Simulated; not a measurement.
# SnTl2Cl5, LDA: a self-consistent calculation at fixed positions

Program: an electronic-structure code (development build), plane waves with its own PAW datasets. The cell is a crystal's, with a point defect. It was generated, and needn't be a real material.

## Input

Lengths are in Å, energies in eV and positions fractional. Keys for the starting density, mixing and convergence are left out.

```yaml
crystal:
  lattice:
    - [0.016408, 4.98884, 5.001374]
    - [4.945864, 0.075544, 4.942239]
    - [5.10919, 5.09303, -0.087782]
  atoms:
    - { symbol: Sn, position: [0.000998, 0.001431, 0.995602] }
    - { symbol: Tl, position: [0.24762, 0.259691, 0.229075] }
    - { symbol: Tl, position: [0.740233, 0.764232, 0.751331] }
    - { symbol: Cl, position: [0.757984, 0.225181, 0.247246] }
    - { symbol: Cl, position: [0.233687, 0.733741, 0.262984] }
    - { symbol: Cl, position: [0.22945, 0.735865, 0.773043] }
    - { symbol: Cl, position: [0.743155, 0.231981, 0.771149] }
    - { symbol: Cl, position: [0.246374, 0.217073, 0.773641] }
kpoints:
  mp_grid: { grid: [3, 3, 3], shift: [0.0, 0.5, 0.5] }
magnetization:
  spin_polarized: false
scf:
  occupations: { method: fermi_dirac }
  lower_state_search: "off"
hamiltonian:
  pseudopotentials: { kind: paw }
  xc: lda
total_charge: 1
basis:
  ecutwfc: 420
```

## Result

- Free energy: -33403.2948 eV per cell, -4175.4119 eV per atom (its zero depends on the PAW datasets)
- Energy extrapolated to zero smearing: -33403.2948 eV per cell
- Valence electrons: 74
- k-points at the start of the run: 14
- Spin: not polarised

Electrons near each atom are the smooth valence density's integral over a sphere (radii in Å: Sn 1.40, Tl 1.40, Cl 1.28). The spheres may overlap, only waves up to 11 Å⁻¹ are summed, and the values aren't ionic charges.

| Atom | Electrons |
|---|---|
| Sn 1 | 12.29 |
| Tl 2 | 11.04 |
| Tl 3 | 11.04 |
| Cl 4 | 6.12 |
| Cl 5 | 6.09 |
| Cl 6 | 6.10 |
| Cl 7 | 6.12 |
| Cl 8 | 6.18 |

Long-wave Fourier components of the smooth valence density, as its integral over the cell times exp(-iG·r), in electrons:

| h k l | d, Å | Re | Im |
|---|---|---|---|
| 0 0 1 | 5.925 | 15.2 | 6.22 |
| 1 1 1 | 5.788 | 11.6 | -5.76 |
| 1 0 0 | 5.763 | 12.6 | -5.98 |
| 0 1 0 | 5.673 | 13.4 | -5.80 |
| 0 1 1 | 5.015 | -3.48 | 0.15 |
| 1 1 0 | 5.014 | 7.32 | 2.97 |
| 1 0 1 | 5.001 | -3.58 | -2.31 |
| 1 1 2 | 3.606 | 12.3 | 1.45 |
| 1 0 -1 | 3.599 | 21.1 | -0.88 |
| 0 1 -1 | 3.550 | 21.0 | -4.37 |
| 2 1 1 | 3.532 | 20.8 | 0.44 |
| 1 2 1 | 3.495 | 20.9 | -2.40 |
| 1 -1 0 | 3.480 | 12.2 | 2.03 |
| 0 1 2 | 3.080 | 5.17 | 3.83 |

This state isn't known to be the ground state.
